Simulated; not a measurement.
# Ir4Cm2, RPBE: a self-consistent calculation at fixed positions

Program: an electronic-structure code (development build), plane waves with its own PAW datasets. The cell is strained, with displaced atoms. It was generated, and needn't be a real material.

## Input

Lengths are in Å, energies in eV and positions fractional. Keys for the starting density, mixing and convergence are left out.

```yaml
crystal:
  lattice:
    - [-0.026212, 3.88285, 3.854621]
    - [3.733527, 0.020508, 3.807902]
    - [3.748082, 3.850686, 0.005952]
  atoms:
    - { symbol: Ir, position: [0.615996, 0.613102, 0.605524] }
    - { symbol: Ir, position: [0.144439, 0.611406, 0.583384] }
    - { symbol: Ir, position: [0.610075, 0.660894, 0.108115] }
    - { symbol: Ir, position: [0.606549, 0.123505, 0.624726] }
    - { symbol: Cm, position: [0.996578, 0.019719, 0.005635] }
    - { symbol: Cm, position: [0.263103, 0.255981, 0.226863] }
kpoints:
  mp_grid: { grid: [4, 4, 4], shift: [0.5, 0.5, 0.0] }
magnetization:
  spin_polarized: false
scf:
  occupations: { method: cold, width: 0.0909 }
  lower_state_search: "off"
hamiltonian:
  pseudopotentials: { kind: paw }
  xc: rpbe
basis:
  ecutwfc: 420
```

## Result

- Free energy: -80221.0976 eV per cell, -13370.1829 eV per atom (its zero depends on the PAW datasets)
- Energy extrapolated to zero smearing: -80221.0945 eV per cell
- Valence electrons: 104
- k-points at the start of the run: 32
- Spin: not polarised

Electrons near each atom are the smooth valence density's integral over a sphere (radii in Å: Ir 1.40, Cm 1.40). The spheres may overlap, only waves up to 11 Å⁻¹ are summed, and the values aren't ionic charges.

| Atom | Electrons |
|---|---|
| Ir 1 | 16.06 |
| Ir 2 | 16.09 |
| Ir 3 | 16.11 |
| Ir 4 | 16.11 |
| Cm 5 | 15.56 |
| Cm 6 | 15.58 |

Long-wave Fourier components of the smooth valence density, as its integral over the cell times exp(-iG·r), in electrons:

| h k l | d, Å | Re | Im |
|---|---|---|---|
| 1 0 0 | 4.442 | -10.1 | 2.12 |
| 1 1 1 | 4.401 | -5.20 | -7.93 |
| 0 0 1 | 4.393 | -5.80 | 2.23 |
| 0 1 0 | 4.371 | -5.07 | 4.22 |
| 1 0 1 | 3.856 | -0.50 | -1.02 |
| 1 1 0 | 3.828 | -1.06 | 0.31 |
| 0 1 1 | 3.754 | 7.64 | -2.29 |
| 2 1 1 | 2.736 | 17.3 | -2.45 |
| 0 1 -1 | 2.698 | 17.0 | -1.43 |
| 1 0 -1 | 2.695 | 17.2 | 2.44 |
| 1 -1 0 | 2.694 | 16.5 | 4.35 |
| 1 1 2 | 2.686 | 16.1 | 1.23 |
| 1 2 1 | 2.666 | 16.2 | -5.84 |
| 2 0 1 | 2.331 | 16.4 | 18.3 |

This state isn't known to be the ground state.
